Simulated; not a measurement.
# Sb4As2S4, PBEsol: a self-consistent calculation at fixed positions

Program: an electronic-structure code (development build), plane waves with its own PAW datasets. The cell is strained, with displaced atoms. It was generated, and needn't be a real material.

## Input

Lengths are in Å, energies in eV and positions fractional. Keys for the starting density, mixing and convergence are left out.

```yaml
crystal:
  lattice:
    - [-0.050043, 3.955257, 0.093447]
    - [5.434066, -2.045571, 0.022294]
    - [-0.217534, 1.711581, -10.782016]
  atoms:
    - { symbol: Sb, position: [0.836874, 0.740842, 0.813154] }
    - { symbol: Sb, position: [0.078959, 0.25018, 0.168729] }
    - { symbol: Sb, position: [0.819583, 0.213106, 0.575764] }
    - { symbol: Sb, position: [0.233168, 0.691764, 0.382979] }
    - { symbol: As, position: [0.295519, 0.747953, 0.986956] }
    - { symbol: As, position: [0.544314, 0.221742, 0.022797] }
    - { symbol: S, position: [0.218189, 0.203895, 0.792571] }
    - { symbol: S, position: [0.886058, 0.844728, 0.257978] }
    - { symbol: S, position: [0.600926, 0.801477, 0.610183] }
    - { symbol: S, position: [0.454088, 0.305488, 0.413924] }
kpoints:
  mp_grid: { grid: [5, 4, 2], shift: [0.0, 0.5, 0.5] }
magnetization:
  spin_polarized: false
scf:
  occupations: { method: fermi_dirac, width: 0.018 }
  lower_state_search: "off"
hamiltonian:
  pseudopotentials: { kind: paw }
  xc: pbesol
basis:
  ecutwfc: 420
```

## Result

- Free energy: -38797.0450 eV per cell, -3879.7045 eV per atom (its zero depends on the PAW datasets)
- Energy extrapolated to zero smearing: -38797.0436 eV per cell
- Valence electrons: 114
- k-points at the start of the run: 20
- Spin: not polarised

Electrons near each atom are the smooth valence density's integral over a sphere (radii in Å: Sb 1.40, As 1.40, S 1.32). The spheres may overlap, only waves up to 11 Å⁻¹ are summed, and the values aren't ionic charges.

| Atom | Electrons |
|---|---|
| Sb 1 | 13.02 |
| Sb 2 | 13.25 |
| Sb 3 | 13.06 |
| Sb 4 | 12.94 |
| As 5 | 13.90 |
| As 6 | 14.13 |
| S 7 | 5.15 |
| S 8 | 5.38 |
| S 9 | 5.40 |
| S 10 | 5.25 |

Long-wave Fourier components of the smooth valence density, as its integral over the cell times exp(-iG·r), in electrons:

| h k l | d, Å | Re | Im |
|---|---|---|---|
| 0 0 1 | 10.816 | 10.0 | -2.63 |
| 0 0 2 | 5.408 | 12.9 | 1.29 |
| 0 1 0 | 5.406 | 3.59 | -0.94 |
| 0 1 -1 | 4.897 | 11.4 | -3.45 |
| 0 1 1 | 4.776 | -5.51 | 3.70 |
| 0 1 -2 | 3.885 | 31.7 | 1.05 |
| 0 1 2 | 3.764 | -31.2 | -15.0 |
| 1 -1 0 | 3.710 | -10.5 | 4.64 |
| 1 -1 1 | 3.666 | 8.73 | -6.46 |
| 1 0 0 | 3.662 | 2.92 | -4.76 |
| 0 0 3 | 3.605 | 5.86 | -2.84 |
| 1 0 1 | 3.594 | -25.1 | -11.3 |
| 1 -1 -1 | 3.371 | -3.79 | -17.1 |
| 1 0 -1 | 3.354 | 10.3 | -6.45 |

This state isn't known to be the ground state.
